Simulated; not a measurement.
# Br3NLi6, r2SCAN: a self-consistent calculation at fixed positions

Program: an electronic-structure code (development build), plane waves with its own PAW datasets. The cell is strained, with displaced atoms. It was generated, and needn't be a real material.

## Input

Lengths are in Å, energies in eV and positions fractional. Keys for the starting density, mixing and convergence are left out.

```yaml
crystal:
  lattice:
    - [-0.228515, 4.293506, 4.507454]
    - [4.452056, -0.221417, 4.500357]
    - [4.346991, 4.181343, -0.116352]
  atoms:
    - { symbol: Br, position: [5.8e-05, 0.001036, 0.004579] }
    - { symbol: Br, position: [0.736213, 0.760329, 0.752649] }
    - { symbol: Br, position: [0.251675, 0.265531, 0.231402] }
    - { symbol: "N", position: [0.496752, 0.507664, 0.502016] }
    - { symbol: Li, position: [0.313587, 0.683198, 0.308765] }
    - { symbol: Li, position: [0.323271, 0.680806, 0.6781] }
    - { symbol: Li, position: [0.695683, 0.312544, 0.678487] }
    - { symbol: Li, position: [0.680066, 0.318607, 0.320247] }
    - { symbol: Li, position: [0.323001, 0.317367, 0.670087] }
    - { symbol: Li, position: [0.687217, 0.685144, 0.305886] }
kpoints:
  mp_grid: { grid: [4, 4, 4], shift: [0.5, 0.5, 0.0] }
magnetization:
  spin_polarized: false
scf:
  occupations: { method: fermi_dirac, width: 0.0856 }
  lower_state_search: "off"
hamiltonian:
  pseudopotentials: { kind: paw }
  xc: r2scan
basis:
  ecutwfc: 500
```

## Result

- Free energy: -10003.4159 eV per cell, -1000.3416 eV per atom (its zero depends on the PAW datasets)
- Energy extrapolated to zero smearing: -10003.4159 eV per cell
- Valence electrons: 44
- k-points at the start of the run: 32
- Spin: not polarised

Electrons near each atom are the smooth valence density's integral over a sphere (radii in Å: Br 1.40, N 1.02, Li 1.40). The spheres may overlap, only waves up to 11 Å⁻¹ are summed, and the values aren't ionic charges.

| Atom | Electrons |
|---|---|
| Br 1 | 6.14 |
| Br 2 | 6.08 |
| Br 3 | 6.08 |
| N 4 | 5.30 |
| Li 5 | 3.76 |
| Li 6 | 3.93 |
| Li 7 | 3.71 |
| Li 8 | 3.60 |
| Li 9 | 3.62 |
| Li 10 | 3.54 |

Long-wave Fourier components of the smooth valence density, as its integral over the cell times exp(-iG·r), in electrons:

| h k l | d, Å | Re | Im |
|---|---|---|---|
| 1 0 0 | 5.295 | -5.86 | 0.00 |
| 0 1 0 | 5.290 | -5.53 | 0.22 |
| 0 0 1 | 5.115 | -4.75 | -0.28 |
| 1 1 1 | 4.942 | -5.21 | -0.08 |
| 1 1 0 | 4.560 | 5.92 | 0.27 |
| 0 1 1 | 4.503 | 6.01 | 0.35 |
| 1 0 1 | 4.338 | 5.74 | -0.80 |
| 1 0 -1 | 3.251 | 13.1 | 0.20 |
| 1 -1 0 | 3.249 | 12.8 | 1.15 |
| 0 1 -1 | 3.185 | 12.4 | -0.65 |
| 1 2 1 | 3.159 | 12.4 | -0.89 |
| 2 1 1 | 3.103 | 11.8 | 0.04 |
| 1 1 2 | 3.012 | 11.3 | 0.17 |
| 1 -1 -1 | 2.784 | 0.02 | 0.04 |

This state isn't known to be the ground state.
